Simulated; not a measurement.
# Pd2La4, HSE06: a self-consistent calculation at fixed positions

Program: an electronic-structure code (development build), plane waves with its own PAW datasets. The cell is a known structure type with other elements put in, at an estimated volume. It was generated, and needn't be a real material.

## Input

Lengths are in Å, energies in eV and positions fractional. Keys for the starting density, mixing and convergence are left out.

```yaml
crystal:
  lattice:
    - [0.0, 0.0, 5.661059]
    - [3.469878, -3.469878, 2.830529]
    - [3.469878, 3.469878, -2.830529]
  atoms:
    - { symbol: Pd, position: [0.25, 0.0, 0.0], spin: 1.0 }
    - { symbol: Pd, position: [0.75, 0.0, 0.0], spin: 1.0 }
    - { symbol: La, position: [0.6608, 0.5, 0.8216] }
    - { symbol: La, position: [0.1608, 0.1784, 0.5] }
    - { symbol: La, position: [0.3392, 0.5, 0.1784] }
    - { symbol: La, position: [0.8392, 0.8216, 0.5] }
kpoints:
  mp_grid: { grid: [3, 2, 2], shift: [0, 0, 0] }
magnetization:
  spin_polarized: true
scf:
  occupations: { method: fermi_dirac, width: 0.1141 }
hamiltonian:
  pseudopotentials: { kind: paw }
  xc: hse06
basis:
  ecutwfc: 420
```

## Result

The hybrid ran on the mesh above. Its free energy and density were then corrected to a 4×4×4 mesh, by adding the change that a PBE run showed between the two meshes.

- Free energy: -38970.3896 eV per cell, -6495.0649 eV per atom (its zero depends on the PAW datasets)
- Valence electrons: 80
- Spin: collinear, with every site's spin moment under 0.01 μB

Electrons near each atom are the smooth valence density's integral over a sphere (radii in Å: Pd 1.40, La 1.40). The spheres may overlap, only waves up to 11 Å⁻¹ are summed, and the values aren't ionic charges.

| Atom | Electrons |
|---|---|
| Pd 1 | 17.61 |
| Pd 2 | 17.61 |
| La 3 | 8.46 |
| La 4 | 8.46 |
| La 5 | 8.46 |
| La 6 | 8.46 |

Long-wave Fourier components of the smooth valence density, as its integral over the cell times exp(-iG·r), in electrons:

| h k l | d, Å | Re | Im |
|---|---|---|---|
| 0 0 1 | 4.907 | 22.1 | 0.00 |
| 0 1 0 | 4.907 | 22.1 | 0.00 |
| 0 1 1 | 3.470 | 17.3 | 0.00 |
| 0 1 -1 | 3.470 | 17.3 | 0.00 |
| 2 1 -1 | 2.830 | -8.06 | 0.00 |
| 1 0 -2 | 2.721 | 10.0 | 0.00 |
| 1 1 1 | 2.721 | 10.0 | 0.00 |
| 1 1 -2 | 2.721 | -10.0 | 0.00 |
| 1 2 0 | 2.721 | -10.0 | 0.00 |
| 1 2 -1 | 2.721 | 10.0 | 0.00 |
| 1 -1 -1 | 2.721 | -10.0 | 0.00 |
| 1 0 1 | 2.721 | -9.99 | 0.00 |
| 1 -1 0 | 2.721 | 9.99 | 0.00 |
| 0 0 2 | 2.454 | 21.4 | 0.00 |

This state isn't known to be the ground state.
